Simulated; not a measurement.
# Cl8Pd2Ag4, a composed functional: a self-consistent calculation at fixed positions

Program: an electronic-structure code (development build), plane waves with its own PAW datasets. The cell is disordered. It was generated, and needn't be a real material.

## Input

Lengths are in Å, energies in eV and positions fractional. Keys for the starting density, mixing and convergence are left out.

```yaml
crystal:
  lattice:
    - [6.099693, 1.048135, -1.197579]
    - [0.61664, 8.859621, 1.134111]
    - [0.255708, 0.387001, 6.395277]
  atoms:
    - { symbol: Cl, position: [0.668196, 0.181942, 0.41967] }
    - { symbol: Cl, position: [0.459108, 0.004741, 0.215522] }
    - { symbol: Cl, position: [0.88623, 0.547868, 0.975188] }
    - { symbol: Cl, position: [0.729516, 0.730023, 0.580814] }
    - { symbol: Pd, position: [0.916188, 0.225681, 0.92145] }
    - { symbol: Pd, position: [0.041368, 0.464151, 0.443658] }
    - { symbol: Ag, position: [0.516195, 0.556565, 0.257973] }
    - { symbol: Ag, position: [0.463439, 0.497082, 0.766006] }
    - { symbol: Ag, position: [0.087867, 0.951421, 0.435838] }
    - { symbol: Ag, position: [0.378546, 0.151527, 0.745919] }
    - { symbol: Cl, position: [0.302885, 0.315058, 0.122811] }
    - { symbol: Cl, position: [0.825859, 0.946798, 0.786791] }
    - { symbol: Cl, position: [0.473585, 0.805506, 0.865749] }
    - { symbol: Cl, position: [0.810711, 0.792588, 0.180794] }
kpoints:
  mp_grid: { grid: [3, 2, 3], shift: [0.5, 0.0, 0.5] }
magnetization:
  spin_polarized: false
scf:
  occupations: { method: fermi_dirac, width: 0.0406 }
  lower_state_search: "off"
hamiltonian:
  pseudopotentials: { kind: paw }
  xc: { exchange: { rpw86: 0.53, b88: 0.47 }, correlation: pbe }
total_charge: 2
basis:
  ecutwfc: 420
```

## Result

- Free energy: -53225.0295 eV per cell, -3801.7878 eV per atom (its zero depends on the PAW datasets)
- Energy extrapolated to zero smearing: -53224.9870 eV per cell
- Valence electrons: 166
- k-points at the start of the run: 10
- Spin: not polarised

Electrons near each atom are the smooth valence density's integral over a sphere (radii in Å: Cl 1.28, Pd 1.40, Ag 1.40). The spheres may overlap, only waves up to 11 Å⁻¹ are summed, and the values aren't ionic charges.

| Atom | Electrons |
|---|---|
| Cl 1 | 5.97 |
| Cl 2 | 5.97 |
| Cl 3 | 5.97 |
| Cl 4 | 5.95 |
| Pd 5 | 16.68 |
| Pd 6 | 16.70 |
| Ag 7 | 17.65 |
| Ag 8 | 17.68 |
| Ag 9 | 17.63 |
| Ag 10 | 17.67 |
| Cl 11 | 5.97 |
| Cl 12 | 5.98 |
| Cl 13 | 6.03 |
| Cl 14 | 5.95 |

Long-wave Fourier components of the smooth valence density, as its integral over the cell times exp(-iG·r), in electrons:

| h k l | d, Å | Re | Im |
|---|---|---|---|
| 0 1 0 | 8.534 | -11.5 | -13.1 |
| 0 0 1 | 6.185 | -7.30 | 8.20 |
| 1 0 0 | 6.058 | -9.65 | -1.42 |
| 0 1 1 | 5.649 | 14.1 | -3.15 |
| 1 1 0 | 5.618 | 3.21 | -8.96 |
| 1 0 -1 | 4.801 | -15.6 | 22.0 |
| 0 1 -1 | 4.546 | -19.8 | -17.9 |
| 1 -1 0 | 4.460 | 27.9 | 1.85 |
| 0 2 0 | 4.267 | 27.0 | -8.72 |
| 1 1 -1 | 4.213 | 4.09 | -5.03 |
| 1 -1 -1 | 4.156 | 0.30 | 12.9 |
| 1 1 1 | 4.107 | -3.32 | -13.3 |
| 1 0 1 | 3.972 | -8.81 | 0.24 |
| 1 2 0 | 3.966 | -1.46 | 9.24 |

This state isn't known to be the ground state.
